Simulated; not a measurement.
# CsAuF3, a composed functional: a self-consistent calculation at fixed positions

Program: an electronic-structure code (development build), plane waves with its own PAW datasets. The cell is a known structure type with other elements put in, at an estimated volume. It was generated, and needn't be a real material.

## Input

Lengths are in Å, energies in eV and positions fractional. Keys for the starting density, mixing and convergence are left out.

```yaml
crystal:
  lattice:
    - [4.472609, 0.0, 0.0]
    - [0.0, 4.472609, 0.0]
    - [0.0, 0.0, 4.472609]
  atoms:
    - { symbol: Cs, position: [0.0, 0.0, 0.0] }
    - { symbol: Au, position: [0.5, 0.5, 0.5] }
    - { symbol: F, position: [0.0, 0.5, 0.5] }
    - { symbol: F, position: [0.5, 0.0, 0.5] }
    - { symbol: F, position: [0.5, 0.5, 0.0] }
kpoints:
  mp_grid: { grid: [4, 4, 4], shift: [0.5, 0.5, 0.5] }
magnetization:
  spin_polarized: false
scf:
  occupations: { method: gaussian, width: 0.0902 }
  lower_state_search: "off"
hamiltonian:
  pseudopotentials: { kind: paw }
  xc: { exchange: rpw86, correlation: pbe }
basis:
  ecutwfc: 420
```

## Result

- Free energy: -21400.5712 eV per cell, -4280.1142 eV per atom (its zero depends on the PAW datasets)
- Energy extrapolated to zero smearing: -21400.5601 eV per cell
- Valence electrons: 49
- k-points at the start of the run: 4
- Spin: not polarised

Electrons near each atom are the smooth valence density's integral over a sphere (radii in Å: Cs 1.40, Au 1.40, F 0.96). The spheres may overlap, only waves up to 11 Å⁻¹ are summed, and the values aren't ionic charges.

| Atom | Electrons |
|---|---|
| Cs 1 | 6.69 |
| Au 2 | 17.59 |
| F 3 | 6.65 |
| F 4 | 6.65 |
| F 5 | 6.65 |

Long-wave Fourier components of the smooth valence density, as its integral over the cell times exp(-iG·r), in electrons:

| h k l | d, Å | Re | Im |
|---|---|---|---|
| 0 0 1 | 4.473 | -15.9 | 0.00 |
| 0 1 0 | 4.473 | -15.9 | 0.00 |
| 1 0 0 | 4.473 | -15.9 | 0.00 |
| 0 1 1 | 3.163 | 9.81 | 0.00 |
| 0 1 -1 | 3.163 | 9.81 | 0.00 |
| 1 0 1 | 3.163 | 9.81 | 0.00 |
| 1 0 -1 | 3.163 | 9.81 | 0.00 |
| 1 1 0 | 3.163 | 9.81 | 0.00 |
| 1 -1 0 | 3.163 | 9.81 | 0.00 |
| 1 1 1 | 2.582 | 6.93 | 0.00 |
| 1 1 -1 | 2.582 | 6.93 | 0.00 |
| 1 -1 1 | 2.582 | 6.93 | 0.00 |
| 1 -1 -1 | 2.582 | 6.93 | 0.00 |
| 0 0 2 | 2.236 | 23.0 | 0.00 |

This state isn't known to be the ground state.
